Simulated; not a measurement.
# AuMn3C, r2SCANh: a self-consistent calculation at fixed positions

Program: an electronic-structure code (development build), plane waves with its own PAW datasets. The cell is a known structure type with other elements put in, at an estimated volume. It was generated, and needn't be a real material.

## Input

Lengths are in Å, energies in eV and positions fractional. Keys for the starting density, mixing and convergence are left out.

```yaml
crystal:
  lattice:
    - [3.941524, 0.0, 0.0]
    - [0.0, 3.941524, 0.0]
    - [0.0, 0.0, 3.941524]
  atoms:
    - { symbol: Au, position: [0.0, 0.0, 0.0] }
    - { symbol: Mn, position: [0.0, 0.5, 0.5] }
    - { symbol: Mn, position: [0.5, 0.0, 0.5] }
    - { symbol: Mn, position: [0.5, 0.5, 0.0] }
    - { symbol: C, position: [0.5, 0.5, 0.5] }
kpoints:
  mp_grid: { grid: [3, 3, 3], shift: [0, 0, 0] }
magnetization:
  spin_polarized: false
scf:
  occupations: { method: fermi_dirac, width: 0.0372 }
hamiltonian:
  pseudopotentials: { kind: paw }
  xc: r2scanh
basis:
  ecutwfc: 500
```

## Result

The hybrid ran on the mesh above. Its free energy and density were then corrected to a 5×5×5 mesh, by adding the change that an r2SCAN run showed between the two meshes.

- Free energy: -25118.6809 eV per cell, -5023.7362 eV per atom (its zero depends on the PAW datasets)
- Valence electrons: 68
- k-points at the start of the run: 4
- Spin: not polarised

Electrons near each atom are the smooth valence density's integral over a sphere (radii in Å: Au 1.40, Mn 1.40, C 1.06). The spheres may overlap, only waves up to 11 Å⁻¹ are summed, and the values aren't ionic charges.

| Atom | Electrons |
|---|---|
| Au 1 | 18.01 |
| Mn 2 | 14.89 |
| Mn 3 | 14.89 |
| Mn 4 | 14.89 |
| C 5 | 4.16 |

Long-wave Fourier components of the smooth valence density, as its integral over the cell times exp(-iG·r), in electrons:

| h k l | d, Å | Re | Im |
|---|---|---|---|
| 0 0 1 | 3.942 | -0.64 | 0.00 |
| 0 1 0 | 3.942 | -0.64 | 0.00 |
| 1 0 0 | 3.942 | -0.64 | 0.00 |
| 0 1 1 | 2.787 | 3.18 | 0.00 |
| 0 1 -1 | 2.787 | 3.18 | 0.00 |
| 1 0 1 | 2.787 | 3.18 | 0.00 |
| 1 0 -1 | 2.787 | 3.18 | 0.00 |
| 1 1 0 | 2.787 | 3.18 | 0.00 |
| 1 -1 0 | 2.787 | 3.18 | 0.00 |
| 1 1 1 | 2.276 | 32.2 | 0.00 |
| 1 1 -1 | 2.276 | 32.2 | 0.00 |
| 1 -1 1 | 2.276 | 32.2 | 0.00 |
| 1 -1 -1 | 2.276 | 32.2 | 0.00 |
| 0 0 2 | 1.971 | 30.0 | 0.00 |

This state isn't known to be the ground state.
